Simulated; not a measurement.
# Sb4Cl4Hg6, PBEsol: a self-consistent calculation at fixed positions

Program: an electronic-structure code (development build), plane waves with its own PAW datasets. The cell is a known structure type with other elements put in, at an estimated volume, with no exact symmetry. It was generated, and needn't be a real material.

## Input

Lengths are in Å, energies in eV and positions fractional. Keys for the starting density, mixing and convergence are left out.

```yaml
crystal:
  lattice:
    - [-4.62451894, 4.16926294, 4.6403772]
    - [4.65604261, -4.46288632, 4.96552424]
    - [4.72508246, 4.56344984, -4.93400159]
  atoms:
    - { symbol: Sb, position: [0.56196, 0.538636, 0.548156] }
    - { symbol: Sb, position: [0.508811, 0.990867, 0.97505] }
    - { symbol: Sb, position: [0.949661, 0.486274, 0.996177] }
    - { symbol: Sb, position: [0.997934, 0.972427, 0.504822] }
    - { symbol: Cl, position: [0.063226, 0.021993, 0.043719] }
    - { symbol: Cl, position: [0.500185, 0.982329, 0.433177] }
    - { symbol: Cl, position: [0.454317, 0.523931, 0.017704] }
    - { symbol: Cl, position: [0.991062, 0.476599, 0.486997] }
    - { symbol: Hg, position: [0.273533, 0.561771, 0.293868] }
    - { symbol: Hg, position: [0.760116, 0.976783, 0.19914] }
    - { symbol: Hg, position: [0.28775, 0.249619, 0.53848] }
    - { symbol: Hg, position: [0.157234, 0.719844, 0.920402] }
    - { symbol: Hg, position: [0.525334, 0.269323, 0.258909] }
    - { symbol: Hg, position: [0.933299, 0.179576, 0.723478] }
kpoints:
  mp_grid: { grid: [3, 3, 3], shift: [0.0, 0.5, 0.0] }
magnetization:
  spin_polarized: false
scf:
  occupations: { method: gaussian, width: 0.0843 }
  lower_state_search: "off"
hamiltonian:
  pseudopotentials: { kind: paw }
  xc: pbesol
basis:
  ecutwfc: 420
```

## Result

- Free energy: -111879.0195 eV per cell, -7991.3585 eV per atom (its zero depends on the PAW datasets)
- Energy extrapolated to zero smearing: -111879.0024 eV per cell
- Valence electrons: 208
- k-points at the start of the run: 14
- Spin: not polarised

Electrons near each atom are the smooth valence density's integral over a sphere (radii in Å: Sb 1.40, Cl 1.28, Hg 1.40). The spheres may overlap, only waves up to 11 Å⁻¹ are summed, and the values aren't ionic charges.

| Atom | Electrons |
|---|---|
| Sb 1 | 13.31 |
| Sb 2 | 13.64 |
| Sb 3 | 13.28 |
| Sb 4 | 13.47 |
| Cl 5 | 6.14 |
| Cl 6 | 6.15 |
| Cl 7 | 6.10 |
| Cl 8 | 6.12 |
| Hg 9 | 18.80 |
| Hg 10 | 19.10 |
| Hg 11 | 18.65 |
| Hg 12 | 18.61 |
| Hg 13 | 18.76 |
| Hg 14 | 18.80 |

Long-wave Fourier components of the smooth valence density, as its integral over the cell times exp(-iG·r), in electrons:

| h k l | d, Å | Re | Im |
|---|---|---|---|
| 0 1 0 | 6.732 | 3.49 | -20.1 |
| 1 0 -1 | 6.680 | 4.72 | -26.8 |
| 0 1 -1 | 6.668 | 3.30 | 27.6 |
| 0 0 1 | 6.459 | -4.18 | -20.1 |
| 1 -1 0 | 6.315 | -0.47 | 20.3 |
| 1 0 0 | 6.254 | 2.87 | -15.8 |
| 1 1 -1 | 4.795 | -52.3 | 3.41 |
| 1 -1 -1 | 4.690 | -54.2 | -1.24 |
| 1 -1 1 | 4.359 | -47.9 | -0.24 |
| 1 1 -2 | 3.930 | -15.9 | -29.8 |
| 0 2 -1 | 3.918 | -4.47 | 28.2 |
| 1 0 -2 | 3.857 | -15.1 | -21.1 |
| 1 -2 0 | 3.815 | 16.1 | 34.1 |
| 0 1 1 | 3.791 | 6.03 | 27.2 |

This state isn't known to be the ground state.
